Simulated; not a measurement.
# Ag8Y8, PBE: a self-consistent calculation at fixed positions

Program: an electronic-structure code (development build), plane waves with its own PAW datasets. The cell is strained, with displaced atoms. It was generated, and needn't be a real material.

## Input

Lengths are in Å, energies in eV and positions fractional. Keys for the starting density, mixing and convergence are left out.

```yaml
crystal:
  lattice:
    - [7.164401, 3.574548, -0.053401]
    - [-0.040863, 7.17742, 3.58036]
    - [-0.0459, -0.015002, 7.190724]
  atoms:
    - { symbol: Ag, position: [0.000957, 0.012626, 0.002447] }
    - { symbol: Ag, position: [0.021042, 0.986276, 0.506929] }
    - { symbol: Ag, position: [0.973339, 0.532507, 0.223261] }
    - { symbol: Ag, position: [0.019417, 0.489062, 0.765585] }
    - { symbol: Ag, position: [0.507319, 0.2332, 0.397932] }
    - { symbol: Ag, position: [0.488457, 0.235132, 0.894101] }
    - { symbol: Ag, position: [0.502845, 0.760944, 0.111296] }
    - { symbol: Ag, position: [0.514787, 0.745912, 0.614494] }
    - { symbol: "Y", position: [0.272402, 0.105177, 0.219407] }
    - { symbol: "Y", position: [0.251176, 0.128217, 0.688841] }
    - { symbol: "Y", position: [0.212582, 0.631284, 0.412625] }
    - { symbol: "Y", position: [0.250998, 0.647865, 0.902983] }
    - { symbol: "Y", position: [0.738355, 0.393765, 0.035904] }
    - { symbol: "Y", position: [0.763772, 0.367224, 0.54895] }
    - { symbol: "Y", position: [0.731812, 0.896703, 0.32393] }
    - { symbol: "Y", position: [0.748876, 0.858833, 0.813418] }
kpoints:
  mp_grid: { grid: [3, 3, 3], shift: [0.5, 0.0, 0.0] }
magnetization:
  spin_polarized: false
scf:
  occupations: { method: fermi_dirac }
  lower_state_search: "off"
hamiltonian:
  pseudopotentials: { kind: paw }
  xc: pbe
basis:
  ecutwfc: 420
```

## Result

- Free energy: -91518.3175 eV per cell, -5719.8948 eV per atom (its zero depends on the PAW datasets)
- Energy extrapolated to zero smearing: -91518.1360 eV per cell
- Valence electrons: 240
- k-points at the start of the run: 14
- Spin: not polarised

Electrons near each atom are the smooth valence density's integral over a sphere (radii in Å: Ag 1.40, Y 1.40). The spheres may overlap, only waves up to 11 Å⁻¹ are summed, and the values aren't ionic charges.

| Atom | Electrons |
|---|---|
| Ag 1 | 18.13 |
| Ag 2 | 18.19 |
| Ag 3 | 18.17 |
| Ag 4 | 18.15 |
| Ag 5 | 18.18 |
| Ag 6 | 18.13 |
| Ag 7 | 18.15 |
| Ag 8 | 18.22 |
| Y 9 | 8.88 |
| Y 10 | 8.89 |
| Y 11 | 8.86 |
| Y 12 | 8.86 |
| Y 13 | 8.86 |
| Y 14 | 8.81 |
| Y 15 | 8.91 |
| Y 16 | 8.90 |

Long-wave Fourier components of the smooth valence density, as the integral over the cell of the density times exp(-iG·r), in electrons:

| h k l | d, Å | Re | Im |
|---|---|---|---|
| 1 0 0 | 7.173 | -0.65 | 0.08 |
| 0 1 0 | 6.437 | 6.08 | 4.57 |
| 1 1 0 | 6.411 | -8.42 | -1.60 |
| 0 1 1 | 6.283 | -2.02 | -2.76 |
| 0 0 1 | 6.272 | 2.27 | 2.17 |
| 1 0 -1 | 5.365 | -2.75 | -0.21 |
| 1 1 1 | 5.297 | -1.97 | -1.99 |
| 1 -1 -1 | 4.308 | 6.46 | -1.97 |
| 1 0 1 | 4.265 | 5.93 | 2.29 |
| 1 -1 0 | 3.990 | -4.31 | -7.53 |
| 2 1 0 | 3.972 | 11.0 | -2.04 |
| 1 1 -1 | 3.958 | -4.12 | -2.87 |
| 1 2 1 | 3.935 | -0.57 | -0.64 |
| 0 2 1 | 3.688 | -3.13 | -6.71 |

This state isn't known to be the ground state.
